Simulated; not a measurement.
# Si2Te2Ba2, PBE: a self-consistent calculation at fixed positions

Program: an electronic-structure code (development build), plane waves with its own PAW datasets. The cell is a known structure type with other elements put in, at an estimated volume. It was generated, and needn't be a real material.

## Input

Lengths are in Å, energies in eV and positions fractional. Keys for the starting density, mixing and convergence are left out.

```yaml
crystal:
  lattice:
    - [7.208588, 0.0, 0.0]
    - [0.389588, 5.68031, 3.743743]
    - [-1.121912, -0.967227, 3.743743]
  atoms:
    - { symbol: Si, position: [0.75337, 0.51507, 0.61913] }
    - { symbol: Si, position: [0.24663, 0.48493, 0.38087] }
    - { symbol: Te, position: [0.09445, 0.25352, 0.92048] }
    - { symbol: Te, position: [0.90555, 0.74648, 0.07952] }
    - { symbol: Ba, position: [0.63647, 0.20036, 0.21804] }
    - { symbol: Ba, position: [0.36353, 0.79964, 0.78196] }
kpoints:
  mp_grid: { grid: [3, 3, 5], shift: [0.0, 0.5, 0.0] }
magnetization:
  spin_polarized: false
scf:
  occupations: { method: gaussian, width: 0.0158 }
  lower_state_search: "off"
hamiltonian:
  pseudopotentials: { kind: paw }
  xc: pbe
basis:
  ecutwfc: 420
```

## Result

- Free energy: -27131.2007 eV per cell, -4521.8668 eV per atom (its zero depends on the PAW datasets)
- Energy extrapolated to zero smearing: -27131.2003 eV per cell
- Valence electrons: 60
- k-points at the start of the run: 23
- Spin: not polarised

Electrons near each atom are the smooth valence density's integral over a sphere (radii in Å: Si 1.40, Te 1.40, Ba 1.40). The spheres may overlap, only waves up to 11 Å⁻¹ are summed, and the values aren't ionic charges.

| Atom | Electrons |
|---|---|
| Si 1 | 3.15 |
| Si 2 | 3.15 |
| Te 3 | 14.11 |
| Te 4 | 14.11 |
| Ba 5 | 7.42 |
| Ba 6 | 7.42 |

Long-wave Fourier components of the smooth valence density, as its integral over the cell times exp(-iG·r), in electrons:

| h k l | d, Å | Re | Im |
|---|---|---|---|
| 1 0 0 | 6.843 | 13.4 | 0.00 |
| 0 1 0 | 6.436 | -2.11 | 0.00 |
| 1 1 0 | 5.090 | -8.70 | 0.00 |
| 1 -1 0 | 4.369 | 3.05 | 0.00 |
| 1 0 -1 | 3.744 | 4.28 | 0.00 |
| 0 1 1 | 3.744 | 4.28 | 0.00 |
| 0 0 1 | 3.658 | 18.5 | 0.00 |
| 1 -1 -1 | 3.655 | 18.5 | 0.00 |
| 2 0 0 | 3.421 | 3.59 | 0.00 |
| 2 1 0 | 3.231 | -23.6 | 0.00 |
| 0 2 0 | 3.218 | -23.7 | 0.00 |
| 1 2 0 | 3.099 | -8.21 | 0.00 |
| 1 1 1 | 3.007 | 5.76 | 0.00 |
| 2 0 -1 | 3.006 | 5.76 | 0.00 |

This state isn't known to be the ground state.
